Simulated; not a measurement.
# TaCuN2, PBEsol with spin-orbit coupling: a self-consistent calculation at fixed positions

Program: an electronic-structure code (development build), plane waves with its own PAW datasets. The cell is strained, with displaced atoms. It was generated, and needn't be a real material.

## Input

Lengths are in Å, energies in eV and positions fractional. Keys for the starting density, mixing and convergence are left out.

```yaml
crystal:
  lattice:
    - [3.254369, 0.050313, 0.100564]
    - [-1.583613, 2.706106, -0.023837]
    - [0.15735, -1.764238, 5.961121]
  atoms:
    - { symbol: Ta, position: [0.485871, 0.986542, 0.500052] }
    - { symbol: Cu, position: [0.997889, 0.996252, 0.001639], spin: 1, spin_axis: [0.0253, -0.2837, 0.95858] }
    - { symbol: "N", position: [0.134591, 0.245098, 0.374017] }
    - { symbol: "N", position: [0.872157, 0.760598, 0.638498] }
kpoints:
  mp_grid: { grid: [6, 7, 3], shift: [0.0, 0.5, 0.0] }
magnetization:
  noncollinear: true
  spin_orbit: true
scf:
  occupations: { method: gaussian, width: 0.0123 }
hamiltonian:
  pseudopotentials: { kind: paw_fr }
  xc: pbesol
basis:
  ecutwfc: 420
```

## Result

- Free energy: -17174.9603 eV per cell, -4293.7401 eV per atom (its zero depends on the PAW datasets)
- Energy extrapolated to zero smearing: -17174.9603 eV per cell
- Valence electrons: 42
- k-points at the start of the run: 126
- Spin: spinor wavefunctions, with every site's spin moment under 0.01 μB

Electrons near each atom are the smooth valence density's integral over a sphere (radii in Å: Ta 1.40, Cu 1.40, N 1.02). The spheres may overlap, only waves up to 11 Å⁻¹ are summed, and the values aren't ionic charges.

| Atom | Electrons |
|---|---|
| Ta 1 | 12.08 |
| Cu 2 | 18.15 |
| N 3 | 5.16 |
| N 4 | 5.10 |

Long-wave Fourier components of the smooth valence density, as its integral over the cell times exp(-iG·r), in electrons:

| h k l | d, Å | Re | Im |
|---|---|---|---|
| 0 0 1 | 5.969 | 0.80 | 0.08 |
| 0 0 2 | 2.985 | 20.4 | -0.24 |
| 1 0 0 | 2.823 | 12.6 | -0.46 |
| 1 -1 0 | 2.705 | 13.0 | -0.18 |
| 0 1 -1 | 2.692 | 12.6 | 0.07 |
| 1 -1 1 | 2.666 | 19.0 | -0.26 |
| 1 0 -1 | 2.651 | 19.7 | 0.84 |
| 0 1 0 | 2.624 | 19.3 | 0.77 |
| 1 0 1 | 2.463 | 12.4 | 0.84 |
| 0 1 -2 | 2.313 | 11.9 | 0.64 |
| 1 -1 -1 | 2.302 | 11.9 | -0.16 |
| 1 -1 2 | 2.231 | 4.52 | -0.10 |
| 0 1 1 | 2.190 | 4.32 | 0.04 |
| 1 0 -2 | 2.156 | 4.21 | -0.17 |

This state isn't known to be the ground state.
